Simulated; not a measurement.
# Tl2Cd2Cl2S4, a composed functional: a self-consistent calculation at fixed positions

Program: an electronic-structure code (development build), plane waves with its own PAW datasets. The cell is a known structure type with other elements put in, at an estimated volume. It was generated, and needn't be a real material.

## Input

Lengths are in Å, energies in eV and positions fractional. Keys for the starting density, mixing and convergence are left out.

```yaml
crystal:
  lattice:
    - [0.0, 3.99062, 0.0]
    - [6.453923, -1.99531, 0.0]
    - [0.178016, 0.0, -9.531266]
  atoms:
    - { symbol: Tl, position: [0.28313, 0.56626, 0.30409] }
    - { symbol: Tl, position: [0.71687, 0.43374, 0.69591] }
    - { symbol: Cd, position: [0.0, 0.0, 0.5] }
    - { symbol: Cd, position: [0.0, 0.0, 0.0] }
    - { symbol: Cl, position: [0.63792, 0.27584, 0.0724] }
    - { symbol: Cl, position: [0.36208, 0.72416, 0.9276] }
    - { symbol: S, position: [0.9196, 0.8392, 0.2559] }
    - { symbol: S, position: [0.0804, 0.1608, 0.7441] }
    - { symbol: S, position: [0.3567, 0.7134, 0.5534] }
    - { symbol: S, position: [0.6433, 0.2866, 0.4466] }
kpoints:
  mp_grid: { grid: [3, 2, 1], shift: [0, 0, 0] }
magnetization:
  spin_polarized: false
scf:
  occupations: { method: fermi_dirac }
hamiltonian:
  pseudopotentials: { kind: paw }
  xc:
    exchange: pbe
    correlation: pbe
    exx: { coeff: 0.471, omega: 0.203 }
basis:
  ecutwfc: 420
```

## Result

The hybrid ran on the mesh above. Its free energy and density were then corrected to a 5×3×2 mesh, by adding the change that a PBE run showed between the two meshes.

- Free energy: -45201.5190 eV per cell, -4520.1519 eV per atom (its zero depends on the PAW datasets)
- Valence electrons: 104
- k-points at the start of the run: 4
- Spin: not polarised

Electrons near each atom are the smooth valence density's integral over a sphere (radii in Å: Tl 1.40, Cd 1.40, Cl 1.28, S 1.32). The spheres may overlap, only waves up to 11 Å⁻¹ are summed, and the values aren't ionic charges.

| Atom | Electrons |
|---|---|
| Tl 1 | 11.03 |
| Tl 2 | 11.03 |
| Cd 3 | 18.62 |
| Cd 4 | 18.48 |
| Cl 5 | 6.21 |
| Cl 6 | 6.21 |
| S 7 | 5.27 |
| S 8 | 5.27 |
| S 9 | 5.27 |
| S 10 | 5.27 |

Long-wave Fourier components of the smooth valence density, as its integral over the cell times exp(-iG·r), in electrons:

| h k l | d, Å | Re | Im |
|---|---|---|---|
| 0 0 1 | 9.531 | -7.08 | 0.00 |
| 0 1 0 | 6.453 | 17.0 | 0.00 |
| 0 1 1 | 5.390 | 14.2 | 0.00 |
| 0 1 -1 | 5.298 | -1.34 | 0.00 |
| 0 0 2 | 4.766 | 23.3 | 0.00 |
| 0 1 2 | 3.868 | 29.0 | 0.00 |
| 1 0 0 | 3.812 | 22.8 | 0.00 |
| 1 -1 0 | 3.812 | 22.8 | 0.00 |
| 0 1 -2 | 3.800 | 43.9 | 0.00 |
| 1 0 1 | 3.547 | -6.98 | 0.00 |
| 1 -1 -1 | 3.547 | -6.99 | 0.00 |
| 1 0 -1 | 3.533 | 6.45 | 0.00 |
| 1 -1 1 | 3.533 | 6.45 | 0.00 |
| 0 2 0 | 3.226 | 22.6 | 0.00 |

This state isn't known to be the ground state.
